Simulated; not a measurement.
# O4Si2Al2, a composed functional: a self-consistent calculation at fixed positions

Program: an electronic-structure code (development build), plane waves with its own PAW datasets. The cell is a known structure type with other elements put in, then strained and with its atoms displaced. It was generated, and needn't be a real material.

## Input

Lengths are in Å, energies in eV and positions fractional. Keys for the starting density, mixing and convergence are left out.

```yaml
crystal:
  lattice:
    - [2.530196, 4.371376, 0.008755]
    - [-2.536256, 4.374875, 0.004776]
    - [-2.530817, 1.466168, 4.341985]
  atoms:
    - { symbol: O, position: [0.50432, 0.490922, 0.003385] }
    - { symbol: O, position: [0.002327, 0.498869, 0.992342] }
    - { symbol: O, position: [0.500828, 0.004815, 0.001439] }
    - { symbol: O, position: [0.491898, 0.005753, 0.502792] }
    - { symbol: Si, position: [0.126602, 0.751386, 0.364372] }
    - { symbol: Si, position: [0.869281, 0.237222, 0.631632] }
    - { symbol: Al, position: [0.376884, 0.22418, 0.148718] }
    - { symbol: Al, position: [0.628504, 0.754261, 0.857278] }
kpoints:
  mp_grid: { grid: [4, 5, 4], shift: [0.0, 0.5, 0.5] }
magnetization:
  spin_polarized: false
scf:
  occupations: { method: gaussian, width: 0.129 }
  lower_state_search: "off"
hamiltonian:
  pseudopotentials: { kind: paw }
  xc: { exchange: r2scan, correlation: pbesol }
basis:
  ecutwfc: 500
```

## Result

- Free energy: -4644.3463 eV per cell, -580.5433 eV per atom (its zero depends on the PAW datasets)
- Energy extrapolated to zero smearing: -4644.3369 eV per cell
- Valence electrons: 38
- k-points at the start of the run: 40
- Spin: not polarised

Electrons near each atom are the smooth valence density's integral over a sphere (radii in Å: O 0.95, Si 1.40, Al 1.40). The spheres may overlap, only waves up to 11 Å⁻¹ are summed, and the values aren't ionic charges.

| Atom | Electrons |
|---|---|
| O 1 | 5.97 |
| O 2 | 6.04 |
| O 3 | 6.01 |
| O 4 | 6.07 |
| Si 5 | 2.52 |
| Si 6 | 2.51 |
| Al 7 | 7.73 |
| Al 8 | 7.37 |

Long-wave Fourier components of the smooth valence density, as its integral over the cell times exp(-iG·r), in electrons:

| h k l | d, Å | Re | Im |
|---|---|---|---|
| 0 0 1 | 4.342 | 9.78 | 0.12 |
| 0 1 1 | 4.157 | -9.80 | -0.38 |
| 1 0 0 | 4.156 | -9.84 | -0.12 |
| 1 1 0 | 4.142 | -9.73 | 0.34 |
| 0 1 0 | 3.638 | 0.25 | -0.64 |
| 1 1 1 | 3.636 | -0.04 | 0.06 |
| 1 0 -1 | 3.630 | 0.39 | 0.02 |
| 1 0 1 | 2.617 | -1.50 | 0.54 |
| 0 1 2 | 2.615 | -1.54 | -1.09 |
| 1 1 -1 | 2.608 | -1.62 | 0.62 |
| 1 -1 -1 | 2.533 | 1.24 | 0.25 |
| 1 2 1 | 2.528 | 1.38 | 0.21 |
| 2 1 0 | 2.525 | 1.31 | 0.25 |
| 1 1 2 | 2.241 | -7.47 | -0.12 |

This state isn't known to be the ground state.
